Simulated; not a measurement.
# Tb2Cl2O4H4, PBE: a self-consistent calculation at fixed positions

Program: an electronic-structure code (development build), plane waves with its own PAW datasets. The cell is strained, with displaced atoms. It was generated, and needn't be a real material.

## Input

Lengths are in Å, energies in eV and positions fractional. Keys for the starting density, mixing and convergence are left out.

```yaml
crystal:
  lattice:
    - [6.023827, -0.021208, -0.147133]
    - [-0.012786, 3.621922, 0.024565]
    - [-2.409299, 0.049328, 6.034159]
  atoms:
    - { symbol: Tb, position: [0.30098, 0.257874, 0.121339] }
    - { symbol: Tb, position: [0.703964, 0.748233, 0.877217] }
    - { symbol: Cl, position: [0.240858, 0.745721, 0.432146] }
    - { symbol: Cl, position: [0.762002, 0.242061, 0.563934] }
    - { symbol: O, position: [0.103564, 0.747048, 0.910296] }
    - { symbol: O, position: [0.897864, 0.25673, 0.085962] }
    - { symbol: H, position: [0.118959, 0.741013, 0.772024] }
    - { symbol: H, position: [0.875057, 0.243298, 0.225386] }
    - { symbol: O, position: [0.563748, 0.754743, 0.167183] }
    - { symbol: O, position: [0.434695, 0.249414, 0.83046] }
    - { symbol: H, position: [0.691455, 0.744611, 0.313241] }
    - { symbol: H, position: [0.309545, 0.243684, 0.689322] }
kpoints:
  mp_grid: { grid: [3, 5, 3], shift: [0.0, 0.5, 0.0] }
magnetization:
  spin_polarized: false
scf:
  occupations: { method: fermi_dirac }
  lower_state_search: "off"
hamiltonian:
  pseudopotentials: { kind: paw }
  xc: pbe
basis:
  ecutwfc: 420
```

## Result

- Free energy: -24381.8762 eV per cell, -2031.8230 eV per atom (its zero depends on the PAW datasets)
- Energy extrapolated to zero smearing: -24381.1063 eV per cell
- Valence electrons: 80
- k-points at the start of the run: 23
- Spin: not polarised

Electrons near each atom are the smooth valence density's integral over a sphere (radii in Å: Tb 1.40, Cl 1.28, O 0.95, H 0.66). The spheres may overlap, only waves up to 11 Å⁻¹ are summed, and the values aren't ionic charges.

| Atom | Electrons |
|---|---|
| Tb 1 | 16.91 |
| Tb 2 | 16.91 |
| Cl 3 | 6.28 |
| Cl 4 | 6.28 |
| O 5 | 5.94 |
| O 6 | 5.91 |
| H 7 | 1.13 |
| H 8 | 1.05 |
| O 9 | 5.90 |
| O 10 | 5.93 |
| H 11 | 1.08 |
| H 12 | 1.16 |

Long-wave Fourier components of the smooth valence density, as its integral over the cell times exp(-iG·r), in electrons:

| h k l | d, Å | Re | Im |
|---|---|---|---|
| 0 0 1 | 5.973 | 27.3 | 0.14 |
| 1 0 0 | 5.540 | -9.58 | 0.06 |
| 1 0 -1 | 5.210 | 11.0 | -0.41 |
| 0 1 0 | 3.622 | -0.83 | 0.02 |
| 1 0 1 | 3.442 | -15.6 | 0.30 |
| 1 0 -2 | 3.208 | 17.2 | -0.34 |
| 0 1 1 | 3.115 | -11.1 | 0.33 |
| 0 1 -1 | 3.079 | 9.50 | -0.40 |
| 1 -1 0 | 3.033 | 13.3 | 0.42 |
| 1 1 0 | 3.030 | -13.6 | 0.95 |
| 2 0 -1 | 3.004 | -9.82 | 0.65 |
| 1 -1 -1 | 2.992 | 11.3 | -0.39 |
| 0 0 2 | 2.987 | 3.31 | 0.17 |
| 1 1 -1 | 2.956 | -12.1 | 0.47 |

This state isn't known to be the ground state.
